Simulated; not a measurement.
# S6Ba2Ag2Er2, r2SCAN: a self-consistent calculation at fixed positions

Program: an electronic-structure code (development build), plane waves with its own PAW datasets. The cell is disordered. It was generated, and needn't be a real material.

## Input

Lengths are in Å, energies in eV and positions fractional. Keys for the starting density, mixing and convergence are left out.

```yaml
crystal:
  lattice:
    - [7.550042, -0.405816, 0.393887]
    - [-0.432445, 7.117281, 0.628703]
    - [-0.324824, -0.718245, 5.630165]
  atoms:
    - { symbol: S, position: [0.170625, 0.46833, 0.934057] }
    - { symbol: S, position: [0.337376, 0.365836, 0.488353] }
    - { symbol: S, position: [0.243785, 0.004582, 0.646244] }
    - { symbol: S, position: [0.034434, 0.292687, 0.605711] }
    - { symbol: S, position: [0.850633, 0.641839, 0.096226] }
    - { symbol: S, position: [0.792397, 0.973735, 0.836754] }
    - { symbol: Ba, position: [0.118344, 0.077709, 0.149757] }
    - { symbol: Ba, position: [0.592473, 0.277476, 0.086606] }
    - { symbol: Ag, position: [0.135674, 0.625033, 0.361022] }
    - { symbol: Ag, position: [0.728403, 0.9337, 0.383411] }
    - { symbol: Er, position: [0.460893, 0.767362, 0.983108] }
    - { symbol: Er, position: [0.758763, 0.544746, 0.60242] }
kpoints:
  mp_grid: { grid: [3, 3, 3], shift: [0.5, 0.5, 0.5] }
magnetization:
  spin_polarized: false
scf:
  occupations: { method: fermi_dirac, width: 0.0661 }
  lower_state_search: standard
hamiltonian:
  pseudopotentials: { kind: paw }
  xc: r2scan
basis:
  ecutwfc: 500
```

## Result

- Free energy: -56771.9081 eV per cell, -4730.9923 eV per atom (its zero depends on the PAW datasets)
- Energy extrapolated to zero smearing: -56771.6582 eV per cell
- Valence electrons: 138
- k-points at the start of the run: 14
- Spin: not polarised

Electrons near each atom are the smooth valence density's integral over a sphere (radii in Å: S 1.32, Ba 1.40, Ag 1.40, Er 1.40). The spheres may overlap, only waves up to 11 Å⁻¹ are summed, and the values aren't ionic charges.

| Atom | Electrons |
|---|---|
| S 1 | 5.27 |
| S 2 | 5.26 |
| S 3 | 5.20 |
| S 4 | 5.27 |
| S 5 | 5.27 |
| S 6 | 5.27 |
| Ba 7 | 7.42 |
| Ba 8 | 7.40 |
| Ag 9 | 17.98 |
| Ag 10 | 18.00 |
| Er 11 | 19.89 |
| Er 12 | 19.92 |

Long-wave Fourier components of the smooth valence density, as the integral over the cell of the density times exp(-iG·r), in electrons:

| h k l | d, Å | Re | Im |
|---|---|---|---|
| 1 0 0 | 7.526 | -0.25 | 12.1 |
| 0 1 0 | 7.111 | -10.5 | 28.2 |
| 0 0 1 | 5.681 | -10.0 | -10.1 |
| 1 -1 0 | 5.475 | -3.80 | 13.5 |
| 1 1 0 | 4.909 | -14.7 | -3.26 |
| 1 0 -1 | 4.540 | -14.3 | -7.97 |
| 1 0 1 | 4.529 | -27.8 | -19.0 |
| 0 1 -1 | 4.517 | 4.77 | 12.1 |
| 0 1 1 | 4.364 | 17.8 | -4.18 |
| 1 -1 1 | 3.993 | 5.21 | 21.0 |
| 1 -1 -1 | 3.894 | -13.5 | 6.51 |
| 2 0 0 | 3.763 | -23.7 | -14.1 |
| 1 1 -1 | 3.763 | -16.6 | -15.3 |
| 1 1 1 | 3.667 | 41.4 | -17.1 |

This state isn't known to be the ground state. Spin polarisation was switched off, and a magnetic state may lie much lower.
